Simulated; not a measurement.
# Na4S2O8, PBE: a self-consistent calculation at fixed positions

Program: an electronic-structure code (development build), plane waves with its own PAW datasets. The cell is strained, with displaced atoms. It was generated, and needn't be a real material.

## Input

Lengths are in Å, energies in eV and positions fractional. Keys for the starting density, mixing and convergence are left out.

```yaml
crystal:
  lattice:
    - [-5.000801, -0.015835, 3.008635]
    - [5.02743, 0.049791, 3.05324]
    - [0.054384, 6.298922, 3.066532]
  atoms:
    - { symbol: Na, position: [0.574045, 0.459364, 0.229459] }
    - { symbol: Na, position: [0.196414, 0.844043, 0.244995] }
    - { symbol: Na, position: [0.427744, 0.557976, 0.765909] }
    - { symbol: Na, position: [0.817478, 0.205337, 0.7421] }
    - { symbol: S, position: [0.893705, 0.135121, 0.246736] }
    - { symbol: S, position: [0.123978, 0.873859, 0.758736] }
    - { symbol: O, position: [0.695703, 0.1498, 0.113804] }
    - { symbol: O, position: [0.726628, 0.811311, 0.414531] }
    - { symbol: O, position: [0.852819, 0.279682, 0.396819] }
    - { symbol: O, position: [0.161031, 0.245166, 0.099645] }
    - { symbol: O, position: [0.306085, 0.862282, 0.876493] }
    - { symbol: O, position: [0.282983, 0.202721, 0.609724] }
    - { symbol: O, position: [0.109923, 0.701872, 0.621066] }
    - { symbol: O, position: [0.811491, 0.751558, 0.87251] }
kpoints:
  mp_grid: { grid: [4, 4, 3], shift: [0.5, 0.5, 0.0] }
magnetization:
  spin_polarized: false
scf:
  occupations: { method: fermi_dirac }
  lower_state_search: "off"
hamiltonian:
  pseudopotentials: { kind: paw }
  xc: pbe
basis:
  ecutwfc: 420
```

## Result

- Free energy: -12292.6030 eV per cell, -878.0431 eV per atom (its zero depends on the PAW datasets)
- Energy extrapolated to zero smearing: -12292.6030 eV per cell
- Valence electrons: 96
- k-points at the start of the run: 24
- Spin: not polarised

Electrons near each atom are the smooth valence density's integral over a sphere (radii in Å: Na 1.40, S 1.32, O 0.95). The spheres may overlap, only waves up to 11 Å⁻¹ are summed, and the values aren't ionic charges.

| Atom | Electrons |
|---|---|
| Na 1 | 8.27 |
| Na 2 | 8.27 |
| Na 3 | 8.38 |
| Na 4 | 8.31 |
| S 5 | 8.96 |
| S 6 | 8.92 |
| O 7 | 5.73 |
| O 8 | 5.73 |
| O 9 | 5.83 |
| O 10 | 6.05 |
| O 11 | 5.90 |
| O 12 | 5.74 |
| O 13 | 5.85 |
| O 14 | 5.86 |

Long-wave Fourier components of the smooth valence density, as its integral over the cell times exp(-iG·r), in electrons:

| h k l | d, Å | Re | Im |
|---|---|---|---|
| 0 0 1 | 6.281 | 0.88 | 2.27 |
| 1 -1 0 | 5.014 | 0.13 | -0.66 |
| 0 1 1 | 4.839 | -7.76 | -2.19 |
| 1 0 1 | 4.784 | 5.03 | -1.34 |
| 0 1 0 | 4.783 | 5.10 | -0.91 |
| 1 0 0 | 4.774 | 4.52 | 1.05 |
| 1 -1 -1 | 3.943 | 3.47 | 0.57 |
| 1 -1 1 | 3.894 | -2.44 | -0.76 |
| 0 1 2 | 3.290 | -12.6 | -0.54 |
| 1 0 2 | 3.258 | -8.72 | 0.64 |
| 1 0 -1 | 3.249 | -10.9 | -2.27 |
| 0 1 -1 | 3.237 | 9.67 | 1.72 |
| 0 0 2 | 3.141 | -24.8 | -1.70 |
| 1 1 1 | 3.031 | -2.06 | -3.80 |

This state isn't known to be the ground state.
